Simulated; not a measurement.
# Cu2S2, PBE +U: a self-consistent calculation at fixed positions

Program: an electronic-structure code (development build), plane waves with its own PAW datasets. The cell is a known structure type with other elements put in, at an estimated volume. It was generated, and needn't be a real material.

## Input

Lengths are in Å, energies in eV and positions fractional. Keys for the starting density, mixing and convergence are left out.

```yaml
crystal:
  lattice:
    - [2.5614899, 2.5614899, 0.0]
    - [-2.5614899, 2.5614899, 0.0]
    - [0.0, 0.0, 5.1229798]
  atoms:
    - { symbol: Cu, position: [0.0, 0.0, 0.0], spin: 1.0 }
    - { symbol: Cu, position: [0.5, 0.5, 0.5], spin: 1.0 }
    - { symbol: S, position: [0.0, 0.0, 0.5] }
    - { symbol: S, position: [0.5, 0.5, 0.0] }
kpoints:
  mp_grid: { grid: [5, 5, 4], shift: [0.0, 0.0, 0.5] }
magnetization:
  spin_polarized: true
scf:
  occupations: { method: gaussian, width: 0.0425 }
hamiltonian:
  pseudopotentials: { kind: paw }
  xc: pbe
  hubbard:
    projectors: all-electron-ortho-atomic
    sites: [{ species: Cu, l: d, u_eff: 2.87 }]
basis:
  ecutwfc: 420
```

## Result

- Free energy: -15053.5718 eV per cell, -3763.3930 eV per atom (its zero depends on the PAW datasets)
- Energy extrapolated to zero smearing: -15053.5707 eV per cell
- Valence electrons: 50
- k-points at the start of the run: 12
- Spin: collinear, with every site's spin moment under 0.01 μB

Electrons near each atom are the smooth valence density's integral over a sphere (radii in Å: Cu 1.40, S 1.32). The spheres may overlap, only waves up to 11 Å⁻¹ are summed, and the values aren't ionic charges.

| Atom | Electrons |
|---|---|
| Cu 1 | 18.28 |
| Cu 2 | 18.28 |
| S 3 | 5.23 |
| S 4 | 5.23 |

Long-wave Fourier components of the smooth valence density, as its integral over the cell times exp(-iG·r), in electrons:

| h k l | d, Å | Re | Im |
|---|---|---|---|
| 0 1 1 | 2.958 | 23.8 | 0.00 |
| 0 1 -1 | 2.958 | 23.8 | 0.00 |
| 1 0 1 | 2.958 | 23.8 | 0.00 |
| 1 0 -1 | 2.958 | 23.8 | 0.00 |
| 0 0 2 | 2.562 | 30.5 | 0.00 |
| 1 1 0 | 2.562 | 30.5 | 0.00 |
| 1 -1 0 | 2.562 | 30.5 | 0.00 |
| 0 2 0 | 1.811 | 21.9 | 0.00 |
| 1 1 2 | 1.811 | 21.9 | 0.00 |
| 1 1 -2 | 1.811 | 21.9 | 0.00 |
| 1 -1 2 | 1.811 | 21.9 | 0.00 |
| 1 -1 -2 | 1.811 | 21.9 | 0.00 |
| 2 0 0 | 1.811 | 21.9 | 0.00 |
| 0 1 3 | 1.545 | 17.8 | 0.00 |

This state isn't known to be the ground state.
